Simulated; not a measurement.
# Rh2TbSi2, r2SCAN +U: a self-consistent calculation at fixed positions

Program: an electronic-structure code (development build), plane waves with its own PAW datasets. The cell is a known structure type with other elements put in, at an estimated volume. It was generated, and needn't be a real material.

## Input

Lengths are in Å, energies in eV and positions fractional. Keys for the starting density, mixing and convergence are left out.

```yaml
crystal:
  lattice:
    - [0.0, 4.18298907, 0.0]
    - [4.18298907, 0.0, 0.0]
    - [2.09149504, 2.09149504, -4.81738244]
  atoms:
    - { symbol: Rh, position: [0.75, 0.25, 0.5] }
    - { symbol: Rh, position: [0.25, 0.75, 0.5] }
    - { symbol: Tb, position: [0.0, 0.0, 0.0] }
    - { symbol: Si, position: [0.371, 0.371, 0.258] }
    - { symbol: Si, position: [0.629, 0.629, 0.742] }
kpoints:
  mp_grid: { grid: [5, 5, 4], shift: [0.0, 0.0, 0.0] }
magnetization:
  spin_polarized: true
scf:
  occupations: { method: gaussian, width: 0.0975 }
hamiltonian:
  pseudopotentials: { kind: paw }
  xc: r2scan
  hubbard:
    projectors: all-electron-ortho-atomic
    sites:
      - { species: Rh, l: d, u_eff: 3.6 }
      - { species: Tb, l: f, u_eff: 6.71 }
basis:
  ecutwfc: 500
```

## Result

- Free energy: -24066.5165 eV per cell, -4813.3033 eV per atom (its zero depends on the PAW datasets)
- Energy extrapolated to zero smearing: -24066.5112 eV per cell
- Valence electrons: 61
- k-points at the start of the run: 51 (the crystal's symmetry wasn't imposed)
- Spin: collinear
- Total spin moment of the cell: about 6.8 μB

Electrons near each atom are the smooth valence density's integral over a sphere (radii in Å: Rh 1.40, Tb 1.40, Si 1.40). The spheres may overlap, only waves up to 11 Å⁻¹ are summed, and the values aren't ionic charges. The spin moments are the program's own, from other spheres that don't overlap.

| Atom | Electrons | Spin moment, μB |
|---|---|---|
| Rh 1 | 16.67 | 0.27 |
| Rh 2 | 16.67 | 0.27 |
| Tb 3 | 16.60 | 6.14 |
| Si 4 | 3.80 | -0.01 |
| Si 5 | 3.80 | -0.01 |

Long-wave Fourier components of the smooth valence density, as its integral over the cell times exp(-iG·r), in electrons:

| h k l | d, Å | Re | Im |
|---|---|---|---|
| 0 0 1 | 4.817 | -13.4 | 0.00 |
| 0 1 1 | 3.837 | 10.9 | 0.00 |
| 1 0 1 | 3.837 | 10.9 | 0.00 |
| 0 1 0 | 3.837 | 10.9 | 0.00 |
| 1 0 0 | 3.837 | 10.9 | 0.00 |
| 1 -1 0 | 2.958 | -8.06 | 0.00 |
| 1 1 1 | 2.958 | -8.05 | 0.00 |
| 0 1 2 | 2.547 | 10.8 | 0.00 |
| 1 0 2 | 2.547 | 10.8 | 0.00 |
| 0 1 -1 | 2.547 | 10.8 | 0.00 |
| 1 0 -1 | 2.547 | 10.8 | 0.00 |
| 1 1 2 | 2.521 | 28.0 | 0.00 |
| 1 -1 1 | 2.521 | 28.0 | 0.00 |
| 1 -1 -1 | 2.521 | 28.0 | 0.00 |

This state isn't known to be the ground state. An open f shell has many self-consistent states, and a run often ends in a higher one.
